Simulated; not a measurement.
# Rh6Sc6Ca3, PBE: a self-consistent calculation at fixed positions

Program: an electronic-structure code (development build), plane waves with its own PAW datasets. The cell is disordered. It was generated, and needn't be a real material.

## Input

Lengths are in Å, energies in eV and positions fractional. Keys for the starting density, mixing and convergence are left out.

```yaml
crystal:
  lattice:
    - [7.865236, -0.281785, 0.475013]
    - [-1.228456, 6.239368, 2.229251]
    - [0.989732, 0.647875, 6.735111]
  atoms:
    - { symbol: Rh, position: [0.607619, 0.499986, 0.985639] }
    - { symbol: Rh, position: [0.595334, 0.905633, 0.776493] }
    - { symbol: Rh, position: [0.154101, 0.842623, 0.043151] }
    - { symbol: Rh, position: [0.231771, 0.22104, 0.706638] }
    - { symbol: Rh, position: [0.071679, 0.300693, 0.414964] }
    - { symbol: Rh, position: [0.278966, 0.927984, 0.433636] }
    - { symbol: Sc, position: [0.546286, 0.250166, 0.437763] }
    - { symbol: Sc, position: [0.939902, 0.885856, 0.762121] }
    - { symbol: Sc, position: [0.014618, 0.521401, 0.669052] }
    - { symbol: Sc, position: [0.400554, 0.664749, 0.217773] }
    - { symbol: Sc, position: [0.932074, 0.954194, 0.318456] }
    - { symbol: Sc, position: [0.899636, 0.462335, 0.120788] }
    - { symbol: Ca, position: [0.25705, 0.41999, 0.982166] }
    - { symbol: Ca, position: [0.697341, 0.101239, 0.041689] }
    - { symbol: Ca, position: [0.570075, 0.626402, 0.566808] }
kpoints:
  mp_grid: { grid: [3, 3, 3], shift: [0.5, 0.0, 0.0] }
magnetization:
  spin_polarized: false
scf:
  occupations: { method: fermi_dirac }
  lower_state_search: "off"
hamiltonian:
  pseudopotentials: { kind: paw }
  xc: pbe
basis:
  ecutwfc: 420
```

## Result

- Free energy: -56682.7546 eV per cell, -3778.8503 eV per atom (its zero depends on the PAW datasets)
- Energy extrapolated to zero smearing: -56682.5125 eV per cell
- Valence electrons: 198
- k-points at the start of the run: 14
- Spin: not polarised

Electrons near each atom are the smooth valence density's integral over a sphere (radii in Å: Rh 1.40, Sc 1.40, Ca 1.40). The spheres may overlap, only waves up to 11 Å⁻¹ are summed, and the values aren't ionic charges.

| Atom | Electrons |
|---|---|
| Rh 1 | 16.38 |
| Rh 2 | 16.26 |
| Rh 3 | 16.17 |
| Rh 4 | 16.33 |
| Rh 5 | 16.34 |
| Rh 6 | 16.03 |
| Sc 7 | 9.64 |
| Sc 8 | 9.72 |
| Sc 9 | 9.61 |
| Sc 10 | 9.68 |
| Sc 11 | 9.60 |
| Sc 12 | 9.83 |
| Ca 13 | 8.77 |
| Ca 14 | 8.69 |
| Ca 15 | 8.71 |

Long-wave Fourier components of the smooth valence density, as its integral over the cell times exp(-iG·r), in electrons:

| h k l | d, Å | Re | Im |
|---|---|---|---|
| 1 0 0 | 7.365 | 3.93 | -19.2 |
| 0 0 1 | 6.004 | 2.36 | 4.99 |
| 0 1 0 | 5.923 | 3.73 | 1.96 |
| 0 1 1 | 5.653 | -16.1 | 21.8 |
| 1 0 1 | 5.557 | -12.0 | 9.86 |
| 1 -1 0 | 5.496 | 10.2 | 1.60 |
| 1 -1 -1 | 4.486 | 2.06 | -23.8 |
| 1 1 1 | 4.482 | 13.2 | -21.2 |
| 1 0 -1 | 4.083 | -0.91 | 22.7 |
| 1 1 0 | 4.056 | -0.48 | -15.1 |
| 1 -1 1 | 3.727 | -8.34 | 10.4 |
| 2 0 0 | 3.682 | 7.52 | -32.8 |
| 2 0 1 | 3.679 | 3.65 | -11.6 |
| 2 -1 0 | 3.662 | -10.2 | -6.14 |

This state isn't known to be the ground state.
